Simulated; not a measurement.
# Zn2V4O8, PBE +U: a self-consistent calculation at fixed positions

Program: an electronic-structure code (development build), plane waves with its own PAW datasets. The cell is a known structure type with other elements put in, at an estimated volume. It was generated, and needn't be a real material.

## Input

Lengths are in Å, energies in eV and positions fractional. Keys for the starting density, mixing and convergence are left out.

```yaml
crystal:
  lattice:
    - [0.0, 4.19120272, 4.19120272]
    - [4.19120272, 0.0, 4.19120272]
    - [4.19120272, 4.19120272, 0.0]
  atoms:
    - { symbol: Zn, position: [0.0, 0.0, 0.0] }
    - { symbol: Zn, position: [0.25, 0.25, 0.25] }
    - { symbol: V, position: [0.625, 0.625, 0.625], spin: 2.0 }
    - { symbol: V, position: [0.125, 0.625, 0.625], spin: 2.0 }
    - { symbol: V, position: [0.625, 0.625, 0.125], spin: 2.0 }
    - { symbol: V, position: [0.625, 0.125, 0.625], spin: 2.0 }
    - { symbol: O, position: [0.384, 0.384, 0.384] }
    - { symbol: O, position: [0.402, 0.866, 0.866] }
    - { symbol: O, position: [0.384, 0.384, 0.848] }
    - { symbol: O, position: [0.866, 0.402, 0.866] }
    - { symbol: O, position: [0.848, 0.384, 0.384] }
    - { symbol: O, position: [0.866, 0.866, 0.866] }
    - { symbol: O, position: [0.384, 0.848, 0.384] }
    - { symbol: O, position: [0.866, 0.866, 0.402] }
kpoints:
  mp_grid: { grid: [4, 4, 4], shift: [0.0, 0.0, 0.0] }
magnetization:
  spin_polarized: true
scf:
  occupations: { method: cold, width: 0.0681 }
hamiltonian:
  pseudopotentials: { kind: paw }
  xc: pbe
  hubbard:
    projectors: all-electron-ortho-atomic
    sites: [{ species: V, l: d, u_eff: 1.5 }]
total_charge: 1
basis:
  ecutwfc: 420
```

## Result

- Free energy: -22842.9477 eV per cell, -1631.6391 eV per atom (its zero depends on the PAW datasets)
- Energy extrapolated to zero smearing: -22842.9467 eV per cell
- Valence electrons: 123
- k-points at the start of the run: 36 (the crystal's symmetry wasn't imposed)
- Spin: collinear
- Total spin moment of the cell: about 7.0 μB

Electrons near each atom are the smooth valence density's integral over a sphere (radii in Å: Zn 1.40, V 1.40, O 0.95). The spheres may overlap, only waves up to 11 Å⁻¹ are summed, and the values aren't ionic charges. The spin moments are the program's own, from other spheres that don't overlap.

| Atom | Electrons | Spin moment, μB |
|---|---|---|
| Zn 1 | 11.82 | 0.01 |
| Zn 2 | 11.82 | 0.01 |
| V 3 | 12.68 | 1.38 |
| V 4 | 12.68 | 1.38 |
| V 5 | 12.68 | 1.38 |
| V 6 | 12.68 | 1.38 |
| O 7 | 5.73 | -0.02 |
| O 8 | 5.73 | -0.03 |
| O 9 | 5.74 | -0.01 |
| O 10 | 5.73 | -0.02 |
| O 11 | 5.73 | -0.03 |
| O 12 | 5.73 | -0.02 |
| O 13 | 5.73 | -0.02 |
| O 14 | 5.74 | -0.01 |

Long-wave Fourier components of the smooth valence density, as its integral over the cell times exp(-iG·r), in electrons:

| h k l | d, Å | Re | Im |
|---|---|---|---|
| 0 0 1 | 4.840 | -7.36 | 7.36 |
| 0 1 0 | 4.840 | -7.34 | 7.34 |
| 1 0 0 | 4.840 | -7.33 | 7.33 |
| 1 1 1 | 4.840 | -7.34 | -7.34 |
| 0 1 1 | 4.191 | 0.00 | -0.03 |
| 1 1 0 | 4.191 | 0.00 | 0.03 |
| 0 1 -1 | 2.964 | 17.2 | 0.00 |
| 1 0 -1 | 2.964 | 17.2 | 0.00 |
| 1 1 2 | 2.964 | 17.2 | 0.00 |
| 1 2 1 | 2.964 | 17.2 | 0.00 |
| 1 -1 0 | 2.964 | 17.2 | 0.00 |
| 2 1 1 | 2.964 | 17.2 | 0.00 |
| 0 1 2 | 2.527 | 17.2 | 17.2 |
| 0 2 1 | 2.527 | 17.1 | 17.1 |

This state isn't known to be the ground state.
